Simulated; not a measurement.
# ZnC6Ge, RPBE: a self-consistent calculation at fixed positions

Program: an electronic-structure code (development build), plane waves with its own PAW datasets. The cell is a known structure type with other elements put in, at an estimated volume. It was generated, and needn't be a real material.

## Input

Lengths are in Å, energies in eV and positions fractional. Keys for the starting density, mixing and convergence are left out.

```yaml
crystal:
  lattice:
    - [4.614057, 0.0, 0.0]
    - [-2.307029, 3.995892, 0.0]
    - [-2.307029, 1.331964, 4.069437]
  atoms:
    - { symbol: Zn, position: [0.5, 0.5, 0.5] }
    - { symbol: C, position: [0.421, 0.981, 0.249] }
    - { symbol: C, position: [0.019, 0.191, 0.249] }
    - { symbol: C, position: [0.809, 0.579, 0.249] }
    - { symbol: C, position: [0.579, 0.019, 0.751] }
    - { symbol: C, position: [0.981, 0.809, 0.751] }
    - { symbol: C, position: [0.191, 0.421, 0.751] }
    - { symbol: Ge, position: [0.0, 0.0, 0.0] }
kpoints:
  mp_grid: { grid: [5, 5, 5], shift: [0.0, 0.0, 0.5] }
magnetization:
  spin_polarized: false
scf:
  occupations: { method: fermi_dirac }
  lower_state_search: "off"
hamiltonian:
  pseudopotentials: { kind: paw }
  xc: rpbe
basis:
  ecutwfc: 420
```

## Result

- Free energy: -9108.3020 eV per cell, -1138.5377 eV per atom (its zero depends on the PAW datasets)
- Energy extrapolated to zero smearing: -9108.2479 eV per cell
- Valence electrons: 50
- k-points at the start of the run: 23
- Spin: not polarised

Electrons near each atom are the smooth valence density's integral over a sphere (radii in Å: Zn 1.40, C 1.06, Ge 1.40). The spheres may overlap, only waves up to 11 Å⁻¹ are summed, and the values aren't ionic charges.

| Atom | Electrons |
|---|---|
| Zn 1 | 11.98 |
| C 2 | 3.57 |
| C 3 | 3.57 |
| C 4 | 3.57 |
| C 5 | 3.57 |
| C 6 | 3.57 |
| C 7 | 3.57 |
| Ge 8 | 16.17 |

Long-wave Fourier components of the smooth valence density, as its integral over the cell times exp(-iG·r), in electrons:

| h k l | d, Å | Re | Im |
|---|---|---|---|
| 0 0 1 | 4.069 | 1.62 | 0.00 |
| 0 1 0 | 3.798 | 4.07 | 0.00 |
| 1 0 0 | 3.798 | 4.07 | 0.00 |
| 1 -1 -1 | 3.798 | 4.07 | 0.00 |
| 0 1 1 | 3.343 | 17.4 | 0.00 |
| 1 0 -1 | 3.343 | 17.4 | 0.00 |
| 1 -1 0 | 3.343 | 17.4 | 0.00 |
| 0 1 -1 | 2.425 | 16.9 | 0.00 |
| 1 0 1 | 2.425 | 16.9 | 0.00 |
| 1 -1 -2 | 2.425 | 16.9 | 0.00 |
| 1 1 0 | 2.307 | 11.2 | 0.00 |
| 1 -2 -1 | 2.307 | 11.2 | 0.00 |
| 2 -1 -1 | 2.307 | 11.2 | 0.00 |
| 0 1 2 | 2.083 | -0.14 | 0.00 |

This state isn't known to be the ground state.
